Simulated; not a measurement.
# P4K3Pd2, PBE: a self-consistent calculation at fixed positions

Program: an electronic-structure code (development build), plane waves with its own PAW datasets. The cell is a crystal's, with a point defect. It was generated, and needn't be a real material.

## Input

Lengths are in Å, energies in eV and positions fractional. Keys for the starting density, mixing and convergence are left out.

```yaml
crystal:
  lattice:
    - [6.412357, 0.001032, 0.010242]
    - [3.20505, -7.005666, 0.007321]
    - [-0.009509, 0.001868, -5.946048]
  atoms:
    - { symbol: P, position: [0.284733, 0.774565, 0.754895] }
    - { symbol: P, position: [0.723537, 0.222139, 0.251857] }
    - { symbol: P, position: [0.05881, 0.226665, 0.243298] }
    - { symbol: P, position: [0.940934, 0.775279, 0.750324] }
    - { symbol: K, position: [0.419469, 0.161506, 0.748068] }
    - { symbol: Pd, position: [0.995727, 0.000428, 0.989784] }
    - { symbol: Pd, position: [7.9e-05, 0.0052, 0.493787] }
    - { symbol: K, position: [0.708064, 0.577192, 0.743672] }
    - { symbol: K, position: [0.283652, 0.423284, 0.25871] }
kpoints:
  mp_grid: { grid: [3, 3, 3], shift: [0.0, 0.0, 0.5] }
magnetization:
  spin_polarized: false
scf:
  occupations: { method: fermi_dirac }
  lower_state_search: "off"
hamiltonian:
  pseudopotentials: { kind: paw }
  xc: pbe
basis:
  ecutwfc: 420
```

## Result

- Free energy: -21582.3374 eV per cell, -2398.0375 eV per atom (its zero depends on the PAW datasets)
- Energy extrapolated to zero smearing: -21582.2509 eV per cell
- Valence electrons: 83
- k-points at the start of the run: 14
- Spin: not polarised

Electrons near each atom are the smooth valence density's integral over a sphere (radii in Å: P 1.39, K 1.40, Pd 1.40). The spheres may overlap, only waves up to 11 Å⁻¹ are summed, and the values aren't ionic charges.

| Atom | Electrons |
|---|---|
| P 1 | 4.69 |
| P 2 | 4.76 |
| P 3 | 4.74 |
| P 4 | 4.69 |
| K 5 | 7.81 |
| Pd 6 | 17.43 |
| Pd 7 | 17.40 |
| K 8 | 8.04 |
| K 9 | 8.04 |

Long-wave Fourier components of the smooth valence density, as its integral over the cell times exp(-iG·r), in electrons:

| h k l | d, Å | Re | Im |
|---|---|---|---|
| 0 1 0 | 7.006 | 26.1 | -7.11 |
| 0 0 1 | 5.946 | -0.56 | 7.75 |
| 1 0 0 | 5.832 | 27.7 | -3.15 |
| 1 1 0 | 5.830 | 27.4 | 3.19 |
| 0 1 -1 | 4.535 | 13.9 | -3.29 |
| 0 1 1 | 4.532 | -12.9 | 4.42 |
| 1 1 -1 | 4.170 | -5.31 | 5.36 |
| 1 0 -1 | 4.169 | 5.97 | 5.97 |
| 1 0 1 | 4.158 | -5.39 | -5.26 |
| 1 1 1 | 4.156 | 5.74 | -4.29 |
| 1 -1 0 | 3.776 | 31.9 | -4.68 |
| 1 2 0 | 3.775 | 31.9 | 5.60 |
| 0 2 0 | 3.503 | 20.7 | -6.14 |
| 2 1 0 | 3.206 | 35.5 | 0.83 |

This state isn't known to be the ground state.
